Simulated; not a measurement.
# La2Nb2O8, PBEsol: a self-consistent calculation at fixed positions

Program: an electronic-structure code (development build), plane waves with its own PAW datasets. The cell is a known structure type with other elements put in, at an estimated volume. It was generated, and needn't be a real material.

## Input

Lengths are in Å, energies in eV and positions fractional. Keys for the starting density, mixing and convergence are left out.

```yaml
crystal:
  lattice:
    - [-0.157014, 5.5812528, 3.58116823]
    - [3.72237149, 0.0, 3.58116823]
    - [4.03639948, 0.0, -3.58116823]
  atoms:
    - { symbol: La, position: [0.7526, 0.6237, 0.1263] }
    - { symbol: La, position: [0.2474, 0.3763, 0.8737] }
    - { symbol: Nb, position: [0.7156, 0.1422, 0.6078] }
    - { symbol: Nb, position: [0.2844, 0.8578, 0.3922] }
    - { symbol: O, position: [0.5636, 0.4299, 0.779] }
    - { symbol: O, position: [0.5636, 0.0065, 0.2846] }
    - { symbol: O, position: [0.4364, 0.5701, 0.221] }
    - { symbol: O, position: [0.4364, 0.9935, 0.7154] }
    - { symbol: O, position: [0.9198, 0.2878, 0.5543] }
    - { symbol: O, position: [0.9198, 0.7924, 0.8655] }
    - { symbol: O, position: [0.0802, 0.7122, 0.4457] }
    - { symbol: O, position: [0.0802, 0.2076, 0.1345] }
kpoints:
  mp_grid: { grid: [3, 4, 4], shift: [0.5, 0.0, 0.5] }
magnetization:
  spin_polarized: false
scf:
  occupations: { method: fermi_dirac, width: 0.021 }
  lower_state_search: "off"
hamiltonian:
  pseudopotentials: { kind: paw }
  xc: pbesol
basis:
  ecutwfc: 420
```

## Result

- Free energy: -25817.5554 eV per cell, -2151.4630 eV per atom (its zero depends on the PAW datasets)
- Energy extrapolated to zero smearing: -25817.5554 eV per cell
- Valence electrons: 96
- k-points at the start of the run: 24
- Spin: not polarised

Electrons near each atom are the smooth valence density's integral over a sphere (radii in Å: La 1.40, Nb 1.40, O 0.95). The spheres may overlap, only waves up to 11 Å⁻¹ are summed, and the values aren't ionic charges.

| Atom | Electrons |
|---|---|
| La 1 | 8.40 |
| La 2 | 8.40 |
| Nb 3 | 12.05 |
| Nb 4 | 12.05 |
| O 5 | 5.73 |
| O 6 | 5.73 |
| O 7 | 5.73 |
| O 8 | 5.73 |
| O 9 | 5.75 |
| O 10 | 5.75 |
| O 11 | 5.75 |
| O 12 | 5.75 |

Long-wave Fourier components of the smooth valence density, as its integral over the cell times exp(-iG·r), in electrons:

| h k l | d, Å | Re | Im |
|---|---|---|---|
| 1 0 0 | 5.581 | -5.15 | 0.00 |
| 0 0 1 | 4.846 | -8.33 | 0.00 |
| 1 0 -1 | 4.846 | 8.33 | 0.00 |
| 0 1 0 | 4.676 | 3.18 | 0.00 |
| 1 1 0 | 4.676 | 3.18 | 0.00 |
| 1 -1 -1 | 3.183 | 23.3 | 0.00 |
| 1 1 1 | 3.183 | -23.3 | 0.00 |
| 1 0 1 | 3.060 | -6.73 | 0.00 |
| 2 0 -1 | 3.060 | 6.73 | 0.00 |
| 1 -1 0 | 3.016 | -8.41 | 0.00 |
| 2 1 0 | 3.016 | -8.41 | 0.00 |
| 0 1 -1 | 3.014 | -21.0 | 0.00 |
| 2 1 -1 | 3.014 | 21.0 | 0.00 |
| 2 0 0 | 2.791 | 2.75 | 0.00 |

This state isn't known to be the ground state.
